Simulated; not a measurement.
# SiOCH6, LC-ωPBE: a self-consistent calculation at fixed positions

Program: an electronic-structure code (development build), plane waves with its own PAW datasets. The system is an isolated atom, molecule or cluster in a periodic box.

## Input

Lengths are in Å, energies in eV and positions fractional. Keys for the starting density, mixing and convergence are left out.

```yaml
crystal:
  lattice:
    - [9.242088, 0.0, 0.0]
    - [0.0, 9.483266, 0.0]
    - [0.0, 0.0, 11.390817]
  atoms:
    - { symbol: Si, position: [0.509210671, 0.491607649, 0.388757464] }
    - { symbol: O, position: [0.475543277, 0.411934858, 0.524482609] }
    - { symbol: C, position: [0.504893352, 0.536886238, 0.603126941] }
    - { symbol: H, position: [0.615765099, 0.596603878, 0.383272977] }
    - { symbol: H, position: [0.381296168, 0.541257066, 0.328497487] }
    - { symbol: H, position: [0.565681745, 0.371599055, 0.309369619] }
    - { symbol: H, position: [0.478212071, 0.49725376, 0.690630381] }
    - { symbol: H, position: [0.430643195, 0.628400945, 0.590890064] }
    - { symbol: H, position: [0.618703832, 0.575495953, 0.588016591] }
kpoints:
  mp_grid: { grid: [1, 1, 1], shift: [0, 0, 0] }
magnetization:
  spin_polarized: false
scf:
  occupations: { method: fixed }
hamiltonian:
  pseudopotentials: { kind: paw }
  xc: lc_wpbe
basis:
  ecutwfc: 420
```

## Result

- Free energy: -1552.9979 eV per cell, -172.5553 eV per atom (its zero depends on the PAW datasets)
- Valence electrons: 20
- k-points at the start of the run: 1
- Spin: not polarised

Electrons near each atom are the smooth valence density's integral over a sphere (radii in Å: Si 1.40, O 0.95, C 1.06, H 0.66). The spheres may overlap, only waves up to 11 Å⁻¹ are summed, and the values aren't ionic charges.

| Atom | Electrons |
|---|---|
| Si 1 | 4.46 |
| O 2 | 5.80 |
| C 3 | 4.52 |
| H 4 | 0.78 |
| H 5 | 0.76 |
| H 6 | 0.71 |
| H 7 | 0.88 |
| H 8 | 0.86 |
| H 9 | 0.84 |

Long-wave Fourier components of the smooth valence density, as its integral over the cell times exp(-iG·r), in electrons:

| h k l | d, Å | Re | Im |
|---|---|---|---|
| 0 0 1 | 11.391 | -15.2 | 0.34 |
| 0 1 0 | 9.483 | -16.9 | -1.38 |
| 1 0 0 | 9.242 | -17.8 | -0.11 |
| 0 1 1 | 7.288 | 12.1 | 0.91 |
| 0 1 -1 | 7.288 | 13.6 | 1.92 |
| 1 0 1 | 7.177 | 14.1 | -0.56 |
| 1 0 -1 | 7.177 | 13.3 | 0.98 |
| 1 1 0 | 6.619 | 14.7 | 1.76 |
| 1 -1 0 | 6.619 | 15.5 | -1.42 |
| 1 1 1 | 5.723 | -10.4 | -1.14 |
| 1 1 -1 | 5.723 | -11.5 | -2.34 |
| 1 -1 1 | 5.723 | -13.0 | 2.52 |
| 1 -1 -1 | 5.723 | -11.2 | 0.25 |
| 0 0 2 | 5.695 | 5.73 | -2.18 |

This state isn't known to be the ground state.
